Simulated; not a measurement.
# O3PrCr, PBE with spin-orbit coupling: a self-consistent calculation at fixed positions

Program: an electronic-structure code (development build), plane waves with its own PAW datasets. The cell matches entry 4124863 of the Crystallography Open Database, at 0.982 times its volume per atom.

## Input

Lengths are in Å, energies in eV and positions fractional. Keys for the starting density, mixing and convergence are left out.

```yaml
crystal:
  lattice:
    - [3.866667, 0.0, 0.0]
    - [0.0, 3.866667, 0.0]
    - [0.0, 0.0, 3.866667]
  atoms:
    - { symbol: O, position: [0.5, 0.5, 0.0] }
    - { symbol: O, position: [0.0, 0.5, 0.5] }
    - { symbol: O, position: [0.5, 0.0, 0.5] }
    - { symbol: Pr, position: [0.0, 0.0, 0.0], spin: 2, spin_axis: [1.0, 0.0, 0.0] }
    - { symbol: Cr, position: [0.5, 0.5, 0.5], spin: 3, spin_axis: [1.0, 0.0, 0.0] }
kpoints:
  mp_grid: { grid: [5, 5, 5], shift: [0.0, 0.0, 0.0] }
magnetization:
  noncollinear: true
  spin_orbit: true
scf:
  occupations: { method: fermi_dirac }
hamiltonian:
  pseudopotentials: { kind: paw_fr }
  xc: pbe
basis:
  ecutwfc: 420
```

## Result

- Free energy: -12026.9399 eV per cell, -2405.3880 eV per atom (its zero depends on the PAW datasets)
- Energy extrapolated to zero smearing: -12026.8451 eV per cell
- Valence electrons: 45
- k-points at the start of the run: 18
- Spin: spinor wavefunctions
- Total spin moment of the cell: about (4.9, 0.0, 0.0) μB

Electrons near each atom are the smooth valence density's integral over a sphere (radii in Å: O 0.95, Pr 1.40, Cr 1.40). The spheres may overlap, only waves up to 11 Å⁻¹ are summed, and the values aren't ionic charges. The spin moments are the program's own, under a smooth weight round each atom that overlaps its neighbours', so an atom can show some of a neighbour's spin and they needn't add up to the total.

| Atom | Electrons | Spin moment (x, y, z), μB |
|---|---|---|
| O 1 | 5.73 | 0.31, 0.00, 0.00 |
| O 2 | 5.73 | 0.31, 0.00, 0.00 |
| O 3 | 5.73 | 0.31, 0.00, 0.00 |
| Pr 4 | 10.32 | 1.91, 0.00, 0.00 |
| Cr 5 | 14.58 | 2.33, 0.00, 0.00 |

Long-wave Fourier components of the smooth valence density, as the integral over the cell of the density times exp(-iG·r), in electrons:

| h k l | d, Å | Re | Im |
|---|---|---|---|
| 0 0 1 | 3.867 | -8.22 | 0.00 |
| 0 1 0 | 3.867 | -8.22 | 0.00 |
| 1 0 0 | 3.867 | -8.22 | 0.00 |
| 0 1 1 | 2.734 | 9.40 | 0.00 |
| 0 1 -1 | 2.734 | 9.40 | 0.00 |
| 1 0 1 | 2.734 | 9.41 | 0.00 |
| 1 0 -1 | 2.734 | 9.41 | 0.00 |
| 1 1 0 | 2.734 | 9.41 | 0.00 |
| 1 -1 0 | 2.734 | 9.41 | 0.00 |
| 1 1 1 | 2.232 | 6.41 | 0.00 |
| 1 1 -1 | 2.232 | 6.41 | 0.00 |
| 1 -1 1 | 2.232 | 6.41 | 0.00 |
| 1 -1 -1 | 2.232 | 6.41 | 0.00 |
| 0 0 2 | 1.933 | 17.2 | 0.00 |

A later search on this cell and these settings reached a state 1.5 meV per atom lower, so the state above isn't the ground state. An open f shell has many self-consistent states, and a run often ends in a higher one.
